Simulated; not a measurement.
# Hg2N3O3Rb2, r2SCAN: a self-consistent calculation at fixed positions

Program: an electronic-structure code (development build), plane waves with its own PAW datasets. The system is an isolated atom, molecule or cluster in a periodic box.

## Input

Lengths are in Å, energies in eV and positions fractional. Keys for the starting density, mixing and convergence are left out.

```yaml
crystal:
  lattice:
    - [15.057273, 0.0, 0.0]
    - [0.0, 14.364861, 0.0]
    - [0.0, 0.0, 14.126567]
  atoms:
    - { symbol: Hg, position: [0.31312722, 0.567555423, 0.497488131] }
    - { symbol: "N", position: [0.384695576, 0.517970044, 0.333757116] }
    - { symbol: O, position: [0.567366131, 0.470129046, 0.346277483] }
    - { symbol: Rb, position: [0.567909565, 0.671779482, 0.375354778] }
    - { symbol: Hg, position: [0.621831187, 0.531227335, 0.666242884] }
    - { symbol: "N", position: [0.461791696, 0.550635992, 0.576501627] }
    - { symbol: "N", position: [0.68687278, 0.479285302, 0.497324682] }
    - { symbol: O, position: [0.494995302, 0.530124902, 0.496495414] }
    - { symbol: O, position: [0.433552798, 0.580913768, 0.657541922] }
    - { symbol: Rb, position: [0.496090367, 0.328220518, 0.463595049] }
kpoints:
  mp_grid: { grid: [1, 1, 1], shift: [0.0, 0.0, 0.0] }
magnetization:
  spin_polarized: true
scf:
  occupations: { method: fermi_dirac }
hamiltonian:
  pseudopotentials: { kind: paw }
  xc: r2scan
basis:
  ecutwfc: 500
```

## Result

- Free energy: -37052.8475 eV per cell, -3705.2847 eV per atom (its zero depends on the PAW datasets)
- Energy extrapolated to zero smearing: -37052.8063 eV per cell
- Valence electrons: 91
- k-points at the start of the run: 1
- Spin: collinear
- Total spin moment of the cell: about 5.0 μB

Electrons near each atom are the smooth valence density's integral over a sphere (radii in Å: Hg 1.40, N 1.02, O 0.95, Rb 1.40). The spheres may overlap, only waves up to 11 Å⁻¹ are summed, and the values aren't ionic charges. The spin moments are the program's own, from other spheres that don't overlap.

| Atom | Electrons | Spin moment, μB |
|---|---|---|
| Hg 1 | 18.53 | 0.03 |
| N 2 | 4.14 | 2.34 |
| O 3 | 5.30 | 1.12 |
| Rb 4 | 7.44 | -0.01 |
| Hg 5 | 18.51 | 0.04 |
| N 6 | 5.79 | -0.50 |
| N 7 | 4.14 | 2.37 |
| O 8 | 5.87 | -0.17 |
| O 9 | 5.78 | -0.26 |
| Rb 10 | 7.44 | 0.00 |

Long-wave Fourier components of the smooth valence density, as its integral over the cell times exp(-iG·r), in electrons:

| h k l | d, Å | Re | Im |
|---|---|---|---|
| 1 0 0 | 15.057 | -65.1 | -1.26 |
| 0 1 0 | 14.365 | -77.0 | 16.3 |
| 0 0 1 | 14.127 | -67.9 | 6.63 |
| 1 1 0 | 10.394 | 58.5 | -8.25 |
| 1 -1 0 | 10.394 | 48.9 | 10.7 |
| 1 0 1 | 10.302 | 39.4 | 3.38 |
| 1 0 -1 | 10.302 | 54.6 | 10.8 |
| 0 1 1 | 10.072 | 53.2 | -20.4 |
| 0 1 -1 | 10.072 | 60.2 | -1.55 |
| 1 1 1 | 8.372 | -32.3 | 5.24 |
| 1 1 -1 | 8.372 | -55.3 | -7.51 |
| 1 -1 1 | 8.372 | -26.4 | -5.45 |
| 1 -1 -1 | 8.372 | -38.0 | -17.9 |
| 2 0 0 | 7.529 | 15.0 | -6.96 |

This state isn't known to be the ground state.
